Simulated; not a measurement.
# Sm2Al4Si4, a composed functional: a self-consistent calculation at fixed positions

Program: an electronic-structure code (development build), plane waves with its own PAW datasets. The cell is strained, with displaced atoms. It was generated, and needn't be a real material.

## Input

Lengths are in Å, energies in eV and positions fractional. Keys for the starting density, mixing and convergence are left out.

```yaml
crystal:
  lattice:
    - [6.37611, 3.817991, -0.010256]
    - [-2.100737, 3.775325, 0.000592]
    - [4.229745, 0.017416, 6.773516]
  atoms:
    - { symbol: Sm, position: [0.010952, 0.003187, 0.009211] }
    - { symbol: Sm, position: [0.487205, 0.533973, 0.028278] }
    - { symbol: Al, position: [0.363777, 0.301226, 0.638641] }
    - { symbol: Al, position: [0.823463, 0.810476, 0.653296] }
    - { symbol: Al, position: [0.170613, 0.172495, 0.346048] }
    - { symbol: Al, position: [0.657922, 0.711118, 0.32917] }
    - { symbol: Si, position: [0.039362, 0.652205, 0.282267] }
    - { symbol: Si, position: [0.565217, 0.133021, 0.218605] }
    - { symbol: Si, position: [0.474399, 0.891695, 0.719793] }
    - { symbol: Si, position: [0.960218, 0.33626, 0.731279] }
kpoints:
  mp_grid: { grid: [3, 5, 3], shift: [0.0, 0.0, 0.0] }
magnetization:
  spin_polarized: false
scf:
  occupations: { method: fermi_dirac }
  lower_state_search: "off"
hamiltonian:
  pseudopotentials: { kind: paw }
  xc: { exchange: { pbe: 0.31, rpw86: 0.69 }, correlation: lda }
basis:
  ecutwfc: 420
```

## Result

- Free energy: -21576.6342 eV per cell, -2157.6634 eV per atom (its zero depends on the PAW datasets)
- Energy extrapolated to zero smearing: -21576.3961 eV per cell
- Valence electrons: 60
- k-points at the start of the run: 23
- Spin: not polarised

Electrons near each atom are the smooth valence density's integral over a sphere (radii in Å: Sm 1.40, Al 1.40, Si 1.40). The spheres may overlap, only waves up to 11 Å⁻¹ are summed, and the values aren't ionic charges.

| Atom | Electrons |
|---|---|
| Sm 1 | 13.73 |
| Sm 2 | 13.80 |
| Al 3 | 2.09 |
| Al 4 | 2.18 |
| Al 5 | 2.15 |
| Al 6 | 2.13 |
| Si 7 | 3.53 |
| Si 8 | 3.56 |
| Si 9 | 3.58 |
| Si 10 | 3.39 |

Long-wave Fourier components of the smooth valence density, as the integral over the cell of the density times exp(-iG·r), in electrons:

| h k l | d, Å | Re | Im |
|---|---|---|---|
| 0 0 1 | 6.779 | 21.4 | -3.45 |
| 1 0 0 | 6.522 | -0.46 | -1.06 |
| 1 0 1 | 6.507 | -0.81 | -0.10 |
| 0 1 0 | 4.115 | 1.39 | 1.93 |
| 0 1 -1 | 4.114 | -0.69 | 0.02 |
| 1 0 -1 | 3.866 | -0.02 | -2.36 |
| 1 0 2 | 3.856 | 0.95 | 2.15 |
| 1 1 0 | 3.786 | 15.1 | -1.95 |
| 2 0 1 | 3.714 | 14.2 | -1.97 |
| 1 -1 1 | 3.683 | 15.2 | -0.02 |
| 0 0 2 | 3.389 | 11.6 | -5.69 |
| 1 1 -1 | 3.307 | 16.9 | 0.74 |
| 1 1 1 | 3.304 | 23.1 | -4.39 |
| 2 0 0 | 3.261 | 22.3 | -0.37 |

This state isn't known to be the ground state. Spin polarisation was switched off, and a magnetic state may lie much lower.
